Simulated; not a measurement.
# HfP, PBE: a self-consistent calculation at fixed positions

Program: an electronic-structure code (development build), plane waves with its own PAW datasets. The cell is a known structure type with other elements put in, then strained and with its atoms displaced. It was generated, and needn't be a real material.

## Input

Lengths are in Å, energies in eV and positions fractional. Keys for the starting density, mixing and convergence are left out.

```yaml
crystal:
  lattice:
    - [-0.009677, 2.535517, 2.497164]
    - [2.486411, 0.012225, 2.475262]
    - [2.488162, 2.515366, 0.010474]
  atoms:
    - { symbol: Hf, position: [0.069843, 0.004501, 0.993992] }
    - { symbol: P, position: [0.458294, 0.491736, 0.59755] }
kpoints:
  mp_grid: { grid: [6, 6, 6], shift: [0.5, 0.5, 0.0] }
magnetization:
  spin_polarized: false
scf:
  occupations: { method: fermi_dirac }
  lower_state_search: "off"
hamiltonian:
  pseudopotentials: { kind: paw }
  xc: pbe
basis:
  ecutwfc: 420
```

## Result

- Free energy: -16477.9263 eV per cell, -8238.9631 eV per atom (its zero depends on the PAW datasets)
- Energy extrapolated to zero smearing: -16477.9150 eV per cell
- Valence electrons: 31
- k-points at the start of the run: 108
- Spin: not polarised

Electrons near each atom are the smooth valence density's integral over a sphere (radii in Å: Hf 1.40, P 1.39). The spheres may overlap, only waves up to 11 Å⁻¹ are summed, and the values aren't ionic charges.

| Atom | Electrons |
|---|---|
| Hf 1 | 24.60 |
| P 2 | 5.52 |

Long-wave Fourier components of the smooth valence density, as the integral over the cell of the density times exp(-iG·r), in electrons:

| h k l | d, Å | Re | Im |
|---|---|---|---|
| 1 0 0 | 2.904 | 13.8 | -7.78 |
| 1 1 1 | 2.889 | 13.8 | -6.58 |
| 0 0 1 | 2.873 | 15.6 | 1.68 |
| 0 1 0 | 2.870 | 15.2 | -0.57 |
| 1 0 1 | 2.519 | 15.2 | -6.38 |
| 0 1 1 | 2.492 | 16.1 | -0.46 |
| 1 1 0 | 2.481 | 14.5 | -6.43 |
| 2 1 1 | 1.779 | 6.79 | -7.88 |
| 1 -1 0 | 1.774 | 9.57 | -4.09 |
| 1 1 2 | 1.769 | 9.56 | -4.01 |
| 1 0 -1 | 1.762 | 9.12 | -4.61 |
| 0 1 -1 | 1.756 | 10.2 | -0.61 |
| 1 2 1 | 1.754 | 9.07 | -4.45 |
| 2 0 1 | 1.523 | 5.58 | -6.10 |

This state isn't known to be the ground state.
